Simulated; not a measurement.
# Al2Zr5, a composed functional: a self-consistent calculation at fixed positions

Program: an electronic-structure code (development build), plane waves with its own PAW datasets. The cell is a crystal's, with a point defect. It was generated, and needn't be a real material.

## Input

Lengths are in Å, energies in eV and positions fractional. Keys for the starting density, mixing and convergence are left out.

```yaml
crystal:
  lattice:
    - [8.814907, 0.041885, 0.051485]
    - [0.020942, 4.152559, 0.020264]
    - [0.025743, 0.020264, 4.227314]
  atoms:
    - { symbol: Al, position: [0.990445, 0.012688, 0.962934] }
    - { symbol: Al, position: [0.493456, 0.982133, 0.981109] }
    - { symbol: Zr, position: [0.003948, 0.46569, 0.472022] }
    - { symbol: Zr, position: [0.242669, 0.064678, 0.510651] }
    - { symbol: Zr, position: [0.743636, 0.968828, 0.463556] }
    - { symbol: Zr, position: [0.256456, 0.493108, 0.01261] }
    - { symbol: Zr, position: [0.732105, 0.530147, 0.939868] }
kpoints:
  mp_grid: { grid: [2, 4, 4], shift: [0.0, 0.0, 0.5] }
magnetization:
  spin_polarized: false
scf:
  occupations: { method: fermi_dirac, width: 0.029 }
  lower_state_search: "off"
hamiltonian:
  pseudopotentials: { kind: paw }
  xc: { exchange: { slater: 0.69, pbe: 0.31 }, correlation: vwn5 }
basis:
  ecutwfc: 420
```

## Result

- Free energy: -21672.0957 eV per cell, -3096.0137 eV per atom (its zero depends on the PAW datasets)
- Energy extrapolated to zero smearing: -21672.0884 eV per cell
- Valence electrons: 66
- k-points at the start of the run: 16
- Spin: not polarised

Electrons near each atom are the smooth valence density's integral over a sphere (radii in Å: Al 1.40, Zr 1.40). The spheres may overlap, only waves up to 11 Å⁻¹ are summed, and the values aren't ionic charges.

| Atom | Electrons |
|---|---|
| Al 1 | 2.25 |
| Al 2 | 2.11 |
| Zr 3 | 10.28 |
| Zr 4 | 10.30 |
| Zr 5 | 10.21 |
| Zr 6 | 10.23 |
| Zr 7 | 10.20 |

Long-wave Fourier components of the smooth valence density, as its integral over the cell times exp(-iG·r), in electrons:

| h k l | d, Å | Re | Im |
|---|---|---|---|
| 1 0 0 | 8.814 | 9.35 | -0.28 |
| 2 0 0 | 4.407 | -22.0 | -2.78 |
| 0 0 1 | 4.227 | -5.78 | 0.13 |
| 0 1 0 | 4.152 | -5.95 | -2.16 |
| 1 0 1 | 3.829 | -9.83 | -1.53 |
| 1 0 -1 | 3.794 | -7.43 | 1.23 |
| 1 1 0 | 3.771 | -12.4 | -1.35 |
| 1 -1 0 | 3.742 | 0.11 | 3.03 |
| 2 0 1 | 3.069 | -4.13 | -0.92 |
| 2 1 0 | 3.037 | -4.42 | -0.64 |
| 2 0 -1 | 3.033 | -4.87 | 2.24 |
| 2 -1 0 | 3.008 | -4.46 | 1.18 |
| 0 1 1 | 2.976 | -15.6 | 1.85 |
| 0 1 -1 | 2.948 | -15.0 | 4.58 |

This state isn't known to be the ground state.
